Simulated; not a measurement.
# Pb2Lu, a composed functional: a self-consistent calculation at fixed positions

Program: an electronic-structure code (development build), plane waves with its own PAW datasets. The cell is a crystal's, with a point defect. It was generated, and needn't be a real material.

## Input

Lengths are in Å, energies in eV and positions fractional. Keys for the starting density, mixing and convergence are left out.

```yaml
crystal:
  lattice:
    - [4.776183, -0.002905, -0.029851]
    - [-0.002905, 4.740628, 0.005413]
    - [-0.029851, 0.005413, 4.791035]
  atoms:
    - { symbol: Pb, position: [0.997264, 0.478255, 0.447583] }
    - { symbol: Pb, position: [0.49902, 0.024171, 0.527528] }
    - { symbol: Lu, position: [0.016901, 0.000889, 0.017394] }
kpoints:
  mp_grid: { grid: [4, 4, 4], shift: [0.0, 0.0, 0.0] }
magnetization:
  spin_polarized: false
scf:
  occupations: { method: fermi_dirac, width: 0.0729 }
  lower_state_search: "off"
hamiltonian:
  pseudopotentials: { kind: paw }
  xc:
    exchange: { pbe: { weight: 1.0, kappa: 0.813, mu: 0.2322 } }
    correlation: pbe
basis:
  ecutwfc: 420
```

## Result

- Free energy: -38606.2002 eV per cell, -12868.7334 eV per atom (its zero depends on the PAW datasets)
- Energy extrapolated to zero smearing: -38606.1823 eV per cell
- Valence electrons: 53
- k-points at the start of the run: 36
- Spin: not polarised

Electrons near each atom are the smooth valence density's integral over a sphere (radii in Å: Pb 1.40, Lu 1.40). The spheres may overlap, only waves up to 11 Å⁻¹ are summed, and the values aren't ionic charges.

| Atom | Electrons |
|---|---|
| Pb 1 | 12.07 |
| Pb 2 | 12.03 |
| Lu 3 | 22.69 |

Long-wave Fourier components of the smooth valence density, as its integral over the cell times exp(-iG·r), in electrons:

| h k l | d, Å | Re | Im |
|---|---|---|---|
| 0 0 1 | 4.791 | 0.21 | -3.91 |
| 1 0 0 | 4.776 | 20.8 | -2.10 |
| 0 1 0 | 4.741 | 20.8 | -3.18 |
| 1 0 -1 | 3.404 | 18.5 | 4.18 |
| 0 1 1 | 3.373 | 17.5 | 4.31 |
| 1 -1 0 | 3.366 | 1.50 | -2.14 |
| 0 1 -1 | 3.366 | 17.8 | 0.11 |
| 1 1 0 | 3.362 | 1.51 | -2.12 |
| 1 0 1 | 3.361 | 18.0 | -8.12 |
| 1 -1 -1 | 2.768 | 28.9 | -0.60 |
| 1 1 -1 | 2.762 | 29.8 | -1.04 |
| 1 1 1 | 2.743 | 28.2 | -2.54 |
| 1 -1 1 | 2.741 | 29.2 | -2.08 |
| 0 0 2 | 2.395 | 23.9 | -1.66 |

This state isn't known to be the ground state.
